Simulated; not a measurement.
# O2Pa2Br6, PBE with spin-orbit coupling: a self-consistent calculation at fixed positions

Program: an electronic-structure code (development build), plane waves with its own PAW datasets. The cell is strained, with displaced atoms. It was generated, and needn't be a real material.

## Input

Lengths are in Å, energies in eV and positions fractional. Keys for the starting density, mixing and convergence are left out.

```yaml
crystal:
  lattice:
    - [0.081702, 3.926778, -0.059791]
    - [8.604365, -1.784926, -0.045448]
    - [3.907553, 0.211135, -8.924446]
  atoms:
    - { symbol: O, position: [0.732509, 0.463989, 0.579951] }
    - { symbol: O, position: [0.268377, 0.538209, 0.416793] }
    - { symbol: Pa, position: [0.186563, 0.390555, 0.689082] }
    - { symbol: Pa, position: [0.798358, 0.608459, 0.317258] }
    - { symbol: Br, position: [0.338027, 0.660047, 0.75841] }
    - { symbol: Br, position: [0.678401, 0.339867, 0.250199] }
    - { symbol: Br, position: [0.596621, 0.23351, 0.928251] }
    - { symbol: Br, position: [0.380312, 0.765553, 0.064673] }
    - { symbol: Br, position: [0.050348, 0.105699, 0.647956] }
    - { symbol: Br, position: [0.947508, 0.905425, 0.344417] }
kpoints:
  mp_grid: { grid: [5, 3, 2], shift: [0.0, 0.0, 0.0] }
magnetization:
  noncollinear: true
  spin_orbit: true
scf:
  occupations: { method: fermi_dirac }
hamiltonian:
  pseudopotentials: { kind: paw_fr }
  xc: pbe
basis:
  ecutwfc: 420
```

## Result

- Free energy: -45305.4093 eV per cell, -4530.5409 eV per atom (its zero depends on the PAW datasets)
- Energy extrapolated to zero smearing: -45305.4087 eV per cell
- Valence electrons: 80
- k-points at the start of the run: 16
- Spin: spinor wavefunctions, with every site's spin moment under 0.01 μB

Electrons near each atom are the smooth valence density's integral over a sphere (radii in Å: O 0.95, Pa 1.40, Br 1.40). The spheres may overlap, only waves up to 11 Å⁻¹ are summed, and the values aren't ionic charges.

| Atom | Electrons |
|---|---|
| O 1 | 5.76 |
| O 2 | 5.77 |
| Pa 3 | 9.73 |
| Pa 4 | 9.77 |
| Br 5 | 6.08 |
| Br 6 | 6.10 |
| Br 7 | 6.08 |
| Br 8 | 6.06 |
| Br 9 | 6.09 |
| Br 10 | 6.08 |

Long-wave Fourier components of the smooth valence density, as its integral over the cell times exp(-iG·r), in electrons:

| h k l | d, Å | Re | Im |
|---|---|---|---|
| 0 0 1 | 8.887 | -14.5 | 0.11 |
| 0 1 0 | 7.887 | -23.4 | -0.29 |
| 0 1 1 | 7.650 | 25.8 | 0.17 |
| 0 1 -1 | 4.976 | -1.26 | 0.65 |
| 0 1 2 | 4.799 | -1.43 | -0.10 |
| 0 0 2 | 4.444 | -11.6 | 1.16 |
| 0 2 1 | 4.317 | -18.5 | -0.46 |
| 0 2 0 | 3.944 | 2.68 | -0.29 |
| 1 0 0 | 3.830 | 0.88 | 0.01 |
| 0 2 2 | 3.825 | 7.68 | -0.38 |
| 1 -1 0 | 3.784 | 1.19 | 0.30 |
| 1 0 1 | 3.693 | 2.26 | -1.10 |
| 1 -1 -1 | 3.572 | 2.38 | 0.07 |
| 1 -1 1 | 3.398 | -19.7 | -0.28 |

This state isn't known to be the ground state.
